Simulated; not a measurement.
# Ga2Se4Cd, a composed functional: a self-consistent calculation at fixed positions

Program: an electronic-structure code (development build), plane waves with its own PAW datasets. The cell is strained, with displaced atoms. It was generated, and needn't be a real material.

## Input

Lengths are in Å, energies in eV and positions fractional. Keys for the starting density, mixing and convergence are left out.

```yaml
crystal:
  lattice:
    - [-0.106024, 5.315401, 0.006297]
    - [5.356969, -0.106024, -0.080658]
    - [2.703494, 2.598597, -5.107311]
  atoms:
    - { symbol: Ga, position: [0.770393, 0.235306, 0.511587] }
    - { symbol: Se, position: [0.376237, 0.442076, 0.708239] }
    - { symbol: Se, position: [0.532544, 0.087368, 0.283731] }
    - { symbol: Se, position: [0.891837, 0.84944, 0.711237] }
    - { symbol: Se, position: [0.148688, 0.634768, 0.272066] }
    - { symbol: Ga, position: [0.500731, 0.515564, 0.001493] }
    - { symbol: Cd, position: [0.000563, 0.985624, 0.003583] }
kpoints:
  mp_grid: { grid: [4, 4, 4], shift: [0.0, 0.0, 0.5] }
magnetization:
  spin_polarized: false
scf:
  occupations: { method: fermi_dirac }
  lower_state_search: "off"
hamiltonian:
  pseudopotentials: { kind: paw }
  xc:
    exchange: { pbe: { weight: 1.0, kappa: 1.07, mu: 0.262 } }
    correlation: lyp
basis:
  ecutwfc: 420
```

## Result

- Free energy: -37880.3451 eV per cell, -5411.4779 eV per atom (its zero depends on the PAW datasets)
- Energy extrapolated to zero smearing: -37880.3451 eV per cell
- Valence electrons: 110
- k-points at the start of the run: 32
- Spin: not polarised

Electrons near each atom are the smooth valence density's integral over a sphere (radii in Å: Ga 1.40, Se 1.40, Cd 1.40). The spheres may overlap, only waves up to 11 Å⁻¹ are summed, and the values aren't ionic charges.

| Atom | Electrons |
|---|---|
| Ga 1 | 12.35 |
| Se 2 | 15.21 |
| Se 3 | 15.20 |
| Se 4 | 15.50 |
| Se 5 | 15.40 |
| Ga 6 | 12.67 |
| Cd 7 | 19.08 |

Long-wave Fourier components of the smooth valence density, as its integral over the cell times exp(-iG·r), in electrons:

| h k l | d, Å | Re | Im |
|---|---|---|---|
| 0 0 1 | 5.068 | 5.40 | -0.12 |
| 0 1 1 | 4.793 | 2.95 | 4.92 |
| 1 0 0 | 4.708 | 2.82 | 1.68 |
| 1 0 1 | 4.702 | -1.85 | -3.73 |
| 0 1 0 | 4.675 | 4.60 | 0.90 |
| 1 -1 0 | 3.847 | 14.9 | 0.31 |
| 1 1 1 | 3.698 | 12.9 | 2.17 |
| 1 -1 -1 | 3.099 | 34.8 | -42.9 |
| 1 -1 1 | 3.031 | 25.7 | 38.0 |
| 1 1 2 | 3.016 | 37.3 | -42.4 |
| 1 1 0 | 2.959 | 29.6 | 38.8 |
| 0 1 2 | 2.897 | 7.69 | -10.3 |
| 1 0 -1 | 2.853 | 10.6 | -12.1 |
| 1 0 2 | 2.849 | 10.0 | 12.1 |

This state isn't known to be the ground state.
